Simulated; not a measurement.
# Cu2La2Se2O2, PBE: a self-consistent calculation at fixed positions

Program: an electronic-structure code (development build), plane waves with its own PAW datasets. The cell matches entry 1532344 of the Crystallography Open Database, at 1.040 times its volume per atom.

## Input

Lengths are in Å, energies in eV and positions fractional. Keys for the starting density, mixing and convergence are left out.

```yaml
crystal:
  lattice:
    - [4.120135, 0.0, 0.0]
    - [0.0, 4.120135, 0.0]
    - [0.0, 0.0, 8.912175]
  atoms:
    - { symbol: Cu, position: [0.25, 0.75, 0.5] }
    - { symbol: Cu, position: [0.75, 0.25, 0.5] }
    - { symbol: La, position: [0.25, 0.25, 0.1398] }
    - { symbol: La, position: [0.75, 0.75, 0.8602] }
    - { symbol: Se, position: [0.25, 0.25, 0.6698] }
    - { symbol: Se, position: [0.75, 0.75, 0.3302] }
    - { symbol: O, position: [0.25, 0.75, 0.0] }
    - { symbol: O, position: [0.75, 0.25, 0.0] }
kpoints:
  mp_grid: { grid: [5, 5, 2], shift: [0.5, 0.5, 0.5] }
magnetization:
  spin_polarized: false
scf:
  occupations: { method: fermi_dirac }
  lower_state_search: "off"
hamiltonian:
  pseudopotentials: { kind: paw }
  xc: pbe
basis:
  ecutwfc: 420
```

## Result

- Free energy: -37834.6348 eV per cell, -4729.3294 eV per atom (its zero depends on the PAW datasets)
- Energy extrapolated to zero smearing: -37834.6348 eV per cell
- Valence electrons: 104
- k-points at the start of the run: 6
- Spin: not polarised

Electrons near each atom are the smooth valence density's integral over a sphere (radii in Å: Cu 1.40, La 1.40, Se 1.40, O 0.95). The spheres may overlap, only waves up to 11 Å⁻¹ are summed, and the values aren't ionic charges.

| Atom | Electrons |
|---|---|
| Cu 1 | 18.49 |
| Cu 2 | 18.49 |
| La 3 | 8.19 |
| La 4 | 8.19 |
| Se 5 | 15.21 |
| Se 6 | 15.21 |
| O 7 | 5.69 |
| O 8 | 5.69 |

Long-wave Fourier components of the smooth valence density, as its integral over the cell times exp(-iG·r), in electrons:

| h k l | d, Å | Re | Im |
|---|---|---|---|
| 0 0 1 | 8.912 | -27.4 | 0.00 |
| 0 0 2 | 4.456 | 27.5 | 0.00 |
| 0 1 1 | 3.740 | 13.2 | 0.00 |
| 0 1 -1 | 3.740 | -13.2 | 0.00 |
| 1 0 1 | 3.740 | 13.2 | 0.00 |
| 1 0 -1 | 3.740 | -13.2 | 0.00 |
| 0 1 2 | 3.025 | -26.5 | 0.00 |
| 0 1 -2 | 3.025 | 26.5 | 0.00 |
| 1 0 2 | 3.025 | -26.5 | 0.00 |
| 1 0 -2 | 3.025 | 26.5 | 0.00 |
| 0 0 3 | 2.971 | -5.31 | 0.00 |
| 1 1 0 | 2.913 | 8.69 | 0.00 |
| 1 -1 0 | 2.913 | -8.69 | 0.00 |
| 1 1 1 | 2.769 | -14.0 | 0.00 |

This state isn't known to be the ground state.
